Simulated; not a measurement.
# Fe2C2O6, r2SCAN: a self-consistent calculation at fixed positions

Program: an electronic-structure code (development build), plane waves with its own PAW datasets. The cell is a slab in vacuum. It was generated, and needn't be a real material.

## Input

Lengths are in Å, energies in eV and positions fractional. Keys for the starting density, mixing and convergence are left out.

```yaml
crystal:
  lattice:
    - [4.7462, 0.0, 0.0]
    - [-0.208798, 4.612651, 0.0]
    - [0.0, 0.0, 14.112083]
  atoms:
    - { symbol: Fe, position: [0.967929, 0.946635, 0.028769], spin: 4.0 }
    - { symbol: Fe, position: [0.461174, 0.457577, 0.024277], spin: -4.0 }
    - { symbol: C, position: [0.520797, 0.958915, 0.14236], spin: 0.0 }
    - { symbol: C, position: [0.021745, 0.455667, 0.145763], spin: 0.0 }
    - { symbol: O, position: [0.634004, 0.804929, 0.072247], spin: 0.0 }
    - { symbol: O, position: [0.517628, 0.250388, 0.135998], spin: 0.0 }
    - { symbol: O, position: [0.423798, 0.833526, 0.206664], spin: 0.0 }
    - { symbol: O, position: [0.910628, 0.628174, 0.210229], spin: 0.0 }
    - { symbol: O, position: [0.020056, 0.173693, 0.141202], spin: 0.0 }
    - { symbol: O, position: [0.130244, 0.604586, 0.073257], spin: 0.0 }
kpoints:
  mp_grid: { grid: [4, 4, 1], shift: [0.0, 0.5, 0.0] }
magnetization:
  spin_polarized: true
scf:
  occupations: { method: gaussian, width: 0.0693 }
hamiltonian:
  pseudopotentials: { kind: paw }
  xc: r2scan
basis:
  ecutwfc: 500
```

## Result

- Free energy: -12876.0833 eV per cell, -1287.6083 eV per atom (its zero depends on the PAW datasets)
- Energy extrapolated to zero smearing: -12876.0833 eV per cell
- Valence electrons: 76
- k-points at the start of the run: 8
- Spin: collinear
- Total spin moment of the cell: about 0.0 μB

Electrons near each atom are the smooth valence density's integral over a sphere (radii in Å: Fe 1.40, C 1.06, O 0.95). The spheres may overlap, only waves up to 11 Å⁻¹ are summed, and the values aren't ionic charges. The spin moments are the program's own, from other spheres that don't overlap.

| Atom | Electrons | Spin moment, μB |
|---|---|---|
| Fe 1 | 16.00 | 3.02 |
| Fe 2 | 15.91 | -3.07 |
| C 3 | 6.11 | 0.00 |
| C 4 | 5.57 | -0.01 |
| O 5 | 6.06 | 0.02 |
| O 6 | 5.91 | -0.11 |
| O 7 | 6.07 | -0.02 |
| O 8 | 5.77 | 0.05 |
| O 9 | 5.95 | 0.07 |
| O 10 | 6.06 | 0.00 |

Long-wave Fourier components of the smooth valence density, as its integral over the cell times exp(-iG·r), in electrons:

| h k l | d, Å | Re | Im |
|---|---|---|---|
| 0 0 1 | 14.112 | 56.7 | -37.2 |
| 0 0 2 | 7.056 | 21.0 | -42.3 |
| 1 0 0 | 4.741 | -0.01 | -0.17 |
| 0 0 3 | 4.704 | 3.77 | -23.6 |
| 0 1 0 | 4.613 | -1.24 | 7.42 |
| 1 0 1 | 4.495 | 0.08 | -0.86 |
| 1 0 -1 | 4.495 | -0.52 | -0.06 |
| 0 1 1 | 4.384 | 3.31 | 3.76 |
| 0 1 -1 | 4.384 | -5.38 | 3.85 |
| 1 0 2 | 3.935 | -0.43 | -1.17 |
| 1 0 -2 | 3.935 | -0.47 | -0.35 |
| 0 1 2 | 3.861 | 0.05 | -0.50 |
| 0 1 -2 | 3.861 | -2.59 | 0.76 |
| 0 0 4 | 3.528 | 8.27 | -10.8 |

This state isn't known to be the ground state.
